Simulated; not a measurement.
# TlCrF4, a composed functional: a self-consistent calculation at fixed positions

Program: an electronic-structure code (development build), plane waves with its own PAW datasets. The cell is a known structure type with other elements put in, at an estimated volume. It was generated, and needn't be a real material.

## Input

Lengths are in Å, energies in eV and positions fractional. Keys for the starting density, mixing and convergence are left out.

```yaml
crystal:
  lattice:
    - [3.53953084, 0.0, 0.0]
    - [0.0, 3.53953084, 0.0]
    - [0.0, 0.0, 6.24565423]
  atoms:
    - { symbol: Tl, position: [0.0, 0.0, 0.0] }
    - { symbol: Cr, position: [0.5, 0.5, 0.5], spin: 3.0 }
    - { symbol: F, position: [0.5, 0.0, 0.5] }
    - { symbol: F, position: [0.0, 0.5, 0.5] }
    - { symbol: F, position: [0.5, 0.5, 0.215] }
    - { symbol: F, position: [0.5, 0.5, 0.785] }
kpoints:
  mp_grid: { grid: [5, 5, 3], shift: [0, 0, 0] }
magnetization:
  spin_polarized: true
scf:
  occupations: { method: fermi_dirac, width: 0.1134 }
hamiltonian:
  pseudopotentials: { kind: paw }
  xc: { exchange: pbesol, correlation: pbesol, exx: { coeff: 0.259 } }
basis:
  ecutwfc: 420
```

## Result

- Free energy: -17909.8830 eV per cell, -2984.9805 eV per atom (its zero depends on the PAW datasets)
- Energy extrapolated to zero smearing: -17909.8830 eV per cell
- Valence electrons: 55
- k-points at the start of the run: 12
- Spin: collinear
- Total spin moment of the cell: about 3.0 μB

Electrons near each atom are the smooth valence density's integral over a sphere (radii in Å: Tl 1.40, Cr 1.40, F 0.96). The spheres may overlap, only waves up to 11 Å⁻¹ are summed, and the values aren't ionic charges. The spin moments are the program's own, from other spheres that don't overlap.

| Atom | Electrons | Spin moment, μB |
|---|---|---|
| Tl 1 | 11.11 | 0.00 |
| Cr 2 | 16.24 | 2.25 |
| F 3 | 6.92 | 0.05 |
| F 4 | 6.92 | 0.05 |
| F 5 | 6.80 | 0.03 |
| F 6 | 6.80 | 0.03 |

Long-wave Fourier components of the smooth valence density, as its integral over the cell times exp(-iG·r), in electrons:

| h k l | d, Å | Re | Im |
|---|---|---|---|
| 0 0 1 | 6.246 | -11.8 | 0.00 |
| 0 1 0 | 3.539 | -14.0 | 0.00 |
| 1 0 0 | 3.539 | -14.0 | 0.00 |
| 0 0 2 | 3.123 | 17.7 | 0.00 |
| 0 1 1 | 3.079 | 14.0 | 0.00 |
| 0 1 -1 | 3.079 | 14.0 | 0.00 |
| 1 0 1 | 3.079 | 14.0 | 0.00 |
| 1 0 -1 | 3.079 | 14.0 | 0.00 |
| 1 1 0 | 2.503 | 13.7 | 0.00 |
| 1 -1 0 | 2.503 | 13.7 | 0.00 |
| 0 1 2 | 2.342 | 5.87 | 0.00 |
| 0 1 -2 | 2.342 | 5.87 | 0.00 |
| 1 0 2 | 2.342 | 5.87 | 0.00 |
| 1 0 -2 | 2.342 | 5.87 | 0.00 |

This state isn't known to be the ground state.
